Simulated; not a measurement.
# Co2Cl4, PBE +U: a self-consistent calculation at fixed positions

Program: an electronic-structure code (development build), plane waves with its own PAW datasets. The cell is a known structure type with other elements put in, at an estimated volume. It was generated, and needn't be a real material.

## Input

Lengths are in Å, energies in eV and positions fractional. Keys for the starting density, mixing and convergence are left out.

```yaml
crystal:
  lattice:
    - [5.82417991, 0.0, 0.0]
    - [0.0, 5.82417991, 0.0]
    - [0.0, 0.0, 3.82853443]
  atoms:
    - { symbol: Co, position: [0.0, 0.0, 0.0], spin: 3.0 }
    - { symbol: Co, position: [0.5, 0.5, 0.5], spin: -3.0 }
    - { symbol: Cl, position: [0.304, 0.304, 0.0] }
    - { symbol: Cl, position: [0.696, 0.696, 0.0] }
    - { symbol: Cl, position: [0.804, 0.196, 0.5] }
    - { symbol: Cl, position: [0.196, 0.804, 0.5] }
kpoints:
  mp_grid: { grid: [3, 3, 5], shift: [0.5, 0.5, 0.5] }
magnetization:
  spin_polarized: true
scf:
  occupations: { method: fermi_dirac }
hamiltonian:
  pseudopotentials: { kind: paw }
  xc: pbe
  hubbard:
    projectors: all-electron-ortho-atomic
    sites: [{ species: Co, l: d, u_eff: 3.8 }]
basis:
  ecutwfc: 420
```

## Result

- Free energy: -14571.9020 eV per cell, -2428.6503 eV per atom (its zero depends on the PAW datasets)
- Energy extrapolated to zero smearing: -14571.9020 eV per cell
- Valence electrons: 62
- k-points at the start of the run: 12
- Spin: collinear
- Total spin moment of the cell: about 0.0 μB

Electrons near each atom are the smooth valence density's integral over a sphere (radii in Å: Co 1.39, Cl 1.28). The spheres may overlap, only waves up to 11 Å⁻¹ are summed, and the values aren't ionic charges. The spin moments are the program's own, from other spheres that don't overlap.

| Atom | Electrons | Spin moment, μB |
|---|---|---|
| Co 1 | 15.90 | 2.65 |
| Co 2 | 15.90 | -2.65 |
| Cl 3 | 6.25 | -0.03 |
| Cl 4 | 6.25 | -0.03 |
| Cl 5 | 6.25 | 0.03 |
| Cl 6 | 6.25 | 0.03 |

Long-wave Fourier components of the smooth valence density, as its integral over the cell times exp(-iG·r), in electrons:

| h k l | d, Å | Re | Im |
|---|---|---|---|
| 1 1 0 | 4.118 | 30.1 | 0.00 |
| 1 -1 0 | 4.118 | 30.1 | 0.00 |
| 0 1 1 | 3.199 | 20.4 | 0.00 |
| 0 1 -1 | 3.199 | 20.4 | 0.00 |
| 1 0 1 | 3.199 | 20.4 | 0.00 |
| 1 0 -1 | 3.199 | 20.4 | 0.00 |
| 0 2 0 | 2.912 | 14.1 | 0.00 |
| 2 0 0 | 2.912 | 14.1 | 0.00 |
| 1 1 1 | 2.804 | -11.2 | 0.00 |
| 1 1 -1 | 2.804 | -11.2 | 0.00 |
| 1 -1 1 | 2.804 | 11.2 | 0.00 |
| 1 -1 -1 | 2.804 | 11.2 | 0.00 |
| 1 2 0 | 2.605 | 6.61 | 0.00 |
| 1 -2 0 | 2.605 | -6.61 | 0.00 |

This state isn't known to be the ground state.
